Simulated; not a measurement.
# Ga4Li4S8, a composed functional: a self-consistent calculation at fixed positions

Program: an electronic-structure code (development build), plane waves with its own PAW datasets. The cell is strained, with displaced atoms. It was generated, and needn't be a real material.

## Input

Lengths are in Å, energies in eV and positions fractional. Keys for the starting density, mixing and convergence are left out.

```yaml
crystal:
  lattice:
    - [6.444032, -0.005612, 0.047504]
    - [-0.006775, 7.550937, -0.033143]
    - [0.045347, -0.026207, 6.226421]
  atoms:
    - { symbol: Ga, position: [0.05258, 0.875846, 0.632185] }
    - { symbol: Ga, position: [0.926741, 0.119876, 0.125952] }
    - { symbol: Ga, position: [0.413081, 0.391314, 0.106575] }
    - { symbol: Ga, position: [0.577547, 0.61622, 0.618885] }
    - { symbol: Li, position: [0.426017, 0.879836, 0.155718] }
    - { symbol: Li, position: [0.580669, 0.145602, 0.643914] }
    - { symbol: Li, position: [0.078103, 0.377919, 0.617186] }
    - { symbol: Li, position: [0.910464, 0.623399, 0.115926] }
    - { symbol: S, position: [0.068723, 0.87786, 0.976327] }
    - { symbol: S, position: [0.944251, 0.111246, 0.518853] }
    - { symbol: S, position: [0.45285, 0.362467, 0.477314] }
    - { symbol: S, position: [0.54515, 0.618293, 0.978663] }
    - { symbol: S, position: [0.927065, 0.67261, 0.483901] }
    - { symbol: S, position: [0.10809, 0.39204, 0.025559] }
    - { symbol: S, position: [0.602703, 0.14401, 0.024313] }
    - { symbol: S, position: [0.413935, 0.866833, 0.517511] }
kpoints:
  mp_grid: { grid: [3, 3, 3], shift: [0.0, 0.0, 0.0] }
magnetization:
  spin_polarized: false
scf:
  occupations: { method: fermi_dirac, width: 0.0374 }
  lower_state_search: "off"
hamiltonian:
  pseudopotentials: { kind: paw }
  xc: { exchange: b88, correlation: vwn5 }
basis:
  ecutwfc: 420
```

## Result

- Free energy: -23534.3083 eV per cell, -1470.8943 eV per atom (its zero depends on the PAW datasets)
- Energy extrapolated to zero smearing: -23534.3083 eV per cell
- Valence electrons: 112
- k-points at the start of the run: 14
- Spin: not polarised

Electrons near each atom are the smooth valence density's integral over a sphere (radii in Å: Ga 1.40, Li 1.40, S 1.32). The spheres may overlap, only waves up to 11 Å⁻¹ are summed, and the values aren't ionic charges.

| Atom | Electrons |
|---|---|
| Ga 1 | 13.09 |
| Ga 2 | 12.24 |
| Ga 3 | 12.83 |
| Ga 4 | 12.32 |
| Li 5 | 2.97 |
| Li 6 | 3.13 |
| Li 7 | 2.83 |
| Li 8 | 3.12 |
| S 9 | 5.58 |
| S 10 | 5.63 |
| S 11 | 5.52 |
| S 12 | 5.65 |
| S 13 | 5.71 |
| S 14 | 5.63 |
| S 15 | 5.54 |
| S 16 | 5.48 |

Long-wave Fourier components of the smooth valence density, as the integral over the cell of the density times exp(-iG·r), in electrons:

| h k l | d, Å | Re | Im |
|---|---|---|---|
| 0 1 0 | 7.551 | -0.40 | 1.39 |
| 1 0 0 | 6.444 | 0.78 | 0.09 |
| 0 0 1 | 6.226 | 0.58 | 0.69 |
| 1 -1 0 | 4.905 | 26.4 | 0.65 |
| 1 1 0 | 4.897 | 25.6 | 4.62 |
| 0 1 -1 | 4.824 | 14.7 | -19.0 |
| 0 1 1 | 4.783 | -19.6 | -16.8 |
| 1 0 1 | 4.510 | -1.63 | -2.12 |
| 1 0 -1 | 4.445 | 0.24 | -2.84 |
| 1 -1 1 | 3.885 | 8.25 | 12.0 |
| 1 1 1 | 3.860 | 7.47 | 11.2 |
| 1 1 -1 | 3.839 | -5.65 | 6.48 |
| 1 -1 -1 | 3.822 | -9.60 | 7.88 |
| 0 2 0 | 3.775 | 1.55 | 0.61 |

This state isn't known to be the ground state.
